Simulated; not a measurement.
# O2NaCu, PBE0: a self-consistent calculation at fixed positions

Program: an electronic-structure code (development build), plane waves with its own PAW datasets. The cell is strained, with displaced atoms. It was generated, and needn't be a real material.

## Input

Lengths are in Å, energies in eV and positions fractional. Keys for the starting density, mixing and convergence are left out.

```yaml
crystal:
  lattice:
    - [2.745128, -0.008089, 0.010462]
    - [1.356762, 5.206217, -0.031883]
    - [1.383279, -0.059855, 3.216241]
  atoms:
    - { symbol: O, position: [0.528458, 0.276018, 0.971788] }
    - { symbol: O, position: [0.555402, 0.75239, 0.136646] }
    - { symbol: Na, position: [0.925519, 0.502798, 0.579795] }
    - { symbol: Cu, position: [0.021926, 0.994045, 0.094142] }
kpoints:
  mp_grid: { grid: [5, 2, 4], shift: [0, 0, 0] }
magnetization:
  spin_polarized: false
scf:
  occupations: { method: fermi_dirac }
hamiltonian:
  pseudopotentials: { kind: paw }
  xc: pbe0
basis:
  ecutwfc: 420
```

## Result

The hybrid ran on the mesh above. Its free energy and density were then corrected to a 7×4×6 mesh, by adding the change that a PBE run showed between the two meshes.

- Free energy: -9242.7539 eV per cell, -2310.6885 eV per atom (its zero depends on the PAW datasets)
- Valence electrons: 40
- k-points at the start of the run: 22
- Spin: not polarised

Electrons near each atom are the smooth valence density's integral over a sphere (radii in Å: O 0.95, Na 1.40, Cu 1.40). The spheres may overlap, only waves up to 11 Å⁻¹ are summed, and the values aren't ionic charges.

| Atom | Electrons |
|---|---|
| O 1 | 5.58 |
| O 2 | 5.67 |
| Na 3 | 8.82 |
| Cu 4 | 19.21 |

Long-wave Fourier components of the smooth valence density, as its integral over the cell times exp(-iG·r), in electrons:

| h k l | d, Å | Re | Im |
|---|---|---|---|
| 0 1 0 | 5.209 | 8.24 | 0.81 |
| 0 0 1 | 3.211 | 13.9 | -7.65 |
| 0 1 -1 | 2.763 | 12.3 | 9.94 |
| 0 1 1 | 2.704 | 20.4 | -11.8 |
| 0 2 0 | 2.604 | 11.8 | 2.23 |
| 1 0 1 | 2.467 | -1.60 | -4.88 |
| 1 1 1 | 2.451 | 13.1 | -6.16 |
| 1 1 0 | 2.450 | 7.38 | -3.95 |
| 1 0 0 | 2.445 | 11.0 | 2.96 |
| 1 -1 1 | 2.060 | 17.3 | -10.1 |
| 0 2 -1 | 2.047 | -0.54 | 3.99 |
| 1 2 0 | 2.042 | 22.1 | -1.10 |
| 1 -1 0 | 2.034 | 7.53 | -4.67 |
| 1 2 1 | 2.031 | 7.64 | -10.5 |

This state isn't known to be the ground state.
